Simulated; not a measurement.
# Cr2S4Li2, PBE +U: a self-consistent calculation at fixed positions

Program: an electronic-structure code (development build), plane waves with its own PAW datasets. The cell is a known structure type with other elements put in, at an estimated volume. It was generated, and needn't be a real material.

## Input

Lengths are in Å, energies in eV and positions fractional. Keys for the starting density, mixing and convergence are left out.

```yaml
crystal:
  lattice:
    - [1.709528, 2.960992, 0.0]
    - [5.128586, -2.960992, 0.0]
    - [0.0, 0.0, 5.717558]
  atoms:
    - { symbol: Cr, position: [0.0, 0.0, 0.0], spin: 3.0 }
    - { symbol: Cr, position: [0.5, 0.5, 0.0], spin: -3.0 }
    - { symbol: S, position: [0.0, 0.3333, 0.25] }
    - { symbol: S, position: [0.5, 0.8333, 0.25] }
    - { symbol: S, position: [0.0, 0.6667, 0.75] }
    - { symbol: S, position: [0.5, 0.1667, 0.75] }
    - { symbol: Li, position: [0.0, 0.0, 0.5] }
    - { symbol: Li, position: [0.5, 0.5, 0.5] }
kpoints:
  mp_grid: { grid: [5, 3, 3], shift: [0.0, 0.5, 0.0] }
magnetization:
  spin_polarized: true
scf:
  occupations: { method: fermi_dirac }
hamiltonian:
  pseudopotentials: { kind: paw }
  xc: pbe
  hubbard:
    projectors: all-electron-ortho-atomic
    sites: [{ species: Cr, l: d, u_eff: 2.22 }]
    double_counting: amf
basis:
  ecutwfc: 420
```

## Result

- Free energy: -10781.8320 eV per cell, -1347.7290 eV per atom (its zero depends on the PAW datasets)
- Energy extrapolated to zero smearing: -10781.8316 eV per cell
- Valence electrons: 58
- k-points at the start of the run: 15
- Spin: collinear
- Total spin moment of the cell: about 0.0 μB

Electrons near each atom are the smooth valence density's integral over a sphere (radii in Å: Cr 1.40, S 1.32, Li 1.40). The spheres may overlap, only waves up to 11 Å⁻¹ are summed, and the values aren't ionic charges. The spin moments are the program's own, from other spheres that don't overlap.

| Atom | Electrons | Spin moment, μB |
|---|---|---|
| Cr 1 | 13.35 | 2.38 |
| Cr 2 | 13.35 | -2.38 |
| S 3 | 5.47 | -0.02 |
| S 4 | 5.47 | 0.02 |
| S 5 | 5.47 | -0.02 |
| S 6 | 5.47 | 0.02 |
| Li 7 | 3.18 | 0.00 |
| Li 8 | 3.18 | 0.00 |

Long-wave Fourier components of the smooth valence density, as its integral over the cell times exp(-iG·r), in electrons:

| h k l | d, Å | Re | Im |
|---|---|---|---|
| 0 0 1 | 5.718 | 19.5 | 0.00 |
| 1 1 0 | 2.961 | 17.0 | 0.00 |
| 1 -1 0 | 2.961 | 17.0 | 0.00 |
| 0 2 0 | 2.961 | 17.0 | 0.00 |
| 0 0 2 | 2.859 | 11.9 | 0.00 |
| 1 1 1 | 2.629 | 6.43 | 0.00 |
| 1 1 -1 | 2.629 | 20.6 | 0.00 |
| 1 -1 1 | 2.629 | 20.6 | 0.00 |
| 1 -1 -1 | 2.629 | 6.43 | 0.00 |
| 0 2 1 | 2.629 | 20.6 | 0.00 |
| 0 2 -1 | 2.629 | 6.46 | 0.00 |
| 1 1 2 | 2.057 | 18.4 | 0.00 |
| 1 1 -2 | 2.057 | 18.4 | 0.00 |
| 1 -1 2 | 2.057 | 18.4 | 0.00 |

This state isn't known to be the ground state.
